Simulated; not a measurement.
# Si5CoTm, r2SCAN: a self-consistent calculation at fixed positions

Program: an electronic-structure code (development build), plane waves with its own PAW datasets. The cell is a known structure type with other elements put in, at an estimated volume. It was generated, and needn't be a real material.

## Input

Lengths are in Å, energies in eV and positions fractional. Keys for the starting density, mixing and convergence are left out.

```yaml
crystal:
  lattice:
    - [3.965791, 0.0, 0.0]
    - [0.0, 3.965791, 0.0]
    - [0.0, 0.0, 6.463708]
  atoms:
    - { symbol: Si, position: [0.0, 0.5, 0.3051] }
    - { symbol: Si, position: [0.5, 0.0, 0.3051] }
    - { symbol: Si, position: [0.0, 0.5, 0.6949] }
    - { symbol: Si, position: [0.5, 0.0, 0.6949] }
    - { symbol: Co, position: [0.0, 0.0, 0.5] }
    - { symbol: Si, position: [0.5, 0.5, 0.0] }
    - { symbol: Tm, position: [0.0, 0.0, 0.0] }
kpoints:
  mp_grid: { grid: [5, 5, 3], shift: [0.0, 0.0, 0.0] }
magnetization:
  spin_polarized: false
scf:
  occupations: { method: fermi_dirac }
  lower_state_search: standard
hamiltonian:
  pseudopotentials: { kind: paw }
  xc: r2scan
basis:
  ecutwfc: 500
```

## Result

- Free energy: -21250.3364 eV per cell, -3035.7623 eV per atom (its zero depends on the PAW datasets)
- Energy extrapolated to zero smearing: -21250.2231 eV per cell
- Valence electrons: 60
- k-points at the start of the run: 12
- Spin: not polarised

Electrons near each atom are the smooth valence density's integral over a sphere (radii in Å: Si 1.40, Co 1.39, Tm 1.40). The spheres may overlap, only waves up to 11 Å⁻¹ are summed, and the values aren't ionic charges.

| Atom | Electrons |
|---|---|
| Si 1 | 3.52 |
| Si 2 | 3.52 |
| Si 3 | 3.52 |
| Si 4 | 3.52 |
| Co 5 | 17.58 |
| Si 6 | 3.42 |
| Tm 7 | 21.34 |

Long-wave Fourier components of the smooth valence density, as its integral over the cell times exp(-iG·r), in electrons:

| h k l | d, Å | Re | Im |
|---|---|---|---|
| 0 0 1 | 6.464 | 3.97 | 0.00 |
| 0 1 0 | 3.966 | 30.5 | 0.00 |
| 1 0 0 | 3.966 | 30.5 | 0.00 |
| 0 1 1 | 3.380 | 2.00 | 0.00 |
| 0 1 -1 | 3.380 | 2.00 | 0.00 |
| 1 0 1 | 3.380 | 2.00 | 0.00 |
| 1 0 -1 | 3.380 | 2.00 | 0.00 |
| 0 0 2 | 3.232 | 27.0 | 0.00 |
| 1 1 0 | 2.804 | 24.8 | 0.00 |
| 1 -1 0 | 2.804 | 24.8 | 0.00 |
| 1 1 1 | 2.573 | 4.01 | 0.00 |
| 1 1 -1 | 2.573 | 4.01 | 0.00 |
| 1 -1 1 | 2.573 | 4.01 | 0.00 |
| 1 -1 -1 | 2.573 | 4.01 | 0.00 |

This state isn't known to be the ground state.
